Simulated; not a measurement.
# CdBr2, BLYP: a self-consistent calculation at fixed positions

Program: an electronic-structure code (development build), plane waves with its own PAW datasets. The system is an isolated atom, molecule or cluster in a periodic box.

## Input

Lengths are in Å, energies in eV and positions fractional. Keys for the starting density, mixing and convergence are left out.

```yaml
crystal:
  lattice:
    - [12.752565, 0.0, 0.0]
    - [0.0, 10.852564, 0.0]
    - [0.0, 0.0, 11.109483]
  atoms:
    - { symbol: Cd, position: [0.504405534, 0.496438994, 0.494207428] }
    - { symbol: Br, position: [0.340142681, 0.600307213, 0.609550554] }
    - { symbol: Br, position: [0.659857319, 0.399692787, 0.390449446] }
kpoints:
  mp_grid: { grid: [1, 1, 1], shift: [0.0, 0.0, 0.0] }
magnetization:
  spin_polarized: false
scf:
  occupations: { method: fermi_dirac }
  lower_state_search: "off"
hamiltonian:
  pseudopotentials: { kind: paw }
  xc: blyp
basis:
  ecutwfc: 420
```

## Result

- Free energy: -13861.5418 eV per cell, -4620.5139 eV per atom (its zero depends on the PAW datasets)
- Energy extrapolated to zero smearing: -13861.5418 eV per cell
- Valence electrons: 34
- k-points at the start of the run: 1
- Spin: not polarised

Electrons near each atom are the smooth valence density's integral over a sphere (radii in Å: Cd 1.40, Br 1.40). The spheres may overlap, only waves up to 11 Å⁻¹ are summed, and the values aren't ionic charges.

| Atom | Electrons |
|---|---|
| Cd 1 | 18.52 |
| Br 2 | 5.92 |
| Br 3 | 5.97 |

Long-wave Fourier components of the smooth valence density, as its integral over the cell times exp(-iG·r), in electrons:

| h k l | d, Å | Re | Im |
|---|---|---|---|
| 1 0 0 | 12.753 | -26.4 | 0.50 |
| 0 0 1 | 11.110 | -29.3 | -0.67 |
| 0 1 0 | 10.853 | -29.7 | -0.40 |
| 1 0 1 | 8.377 | 30.6 | 0.17 |
| 1 0 -1 | 8.377 | 16.9 | -1.15 |
| 1 1 0 | 8.265 | 30.3 | -0.09 |
| 1 -1 0 | 8.265 | 17.6 | -0.90 |
| 0 1 1 | 7.763 | 21.5 | 1.05 |
| 0 1 -1 | 7.763 | 30.8 | -0.26 |
| 1 1 1 | 6.631 | -29.2 | -0.55 |
| 1 1 -1 | 6.631 | -23.7 | 0.73 |
| 1 -1 1 | 6.631 | -24.9 | 0.23 |
| 1 -1 -1 | 6.631 | -9.59 | 1.52 |
| 2 0 0 | 6.376 | 12.8 | -0.97 |

This state isn't known to be the ground state.
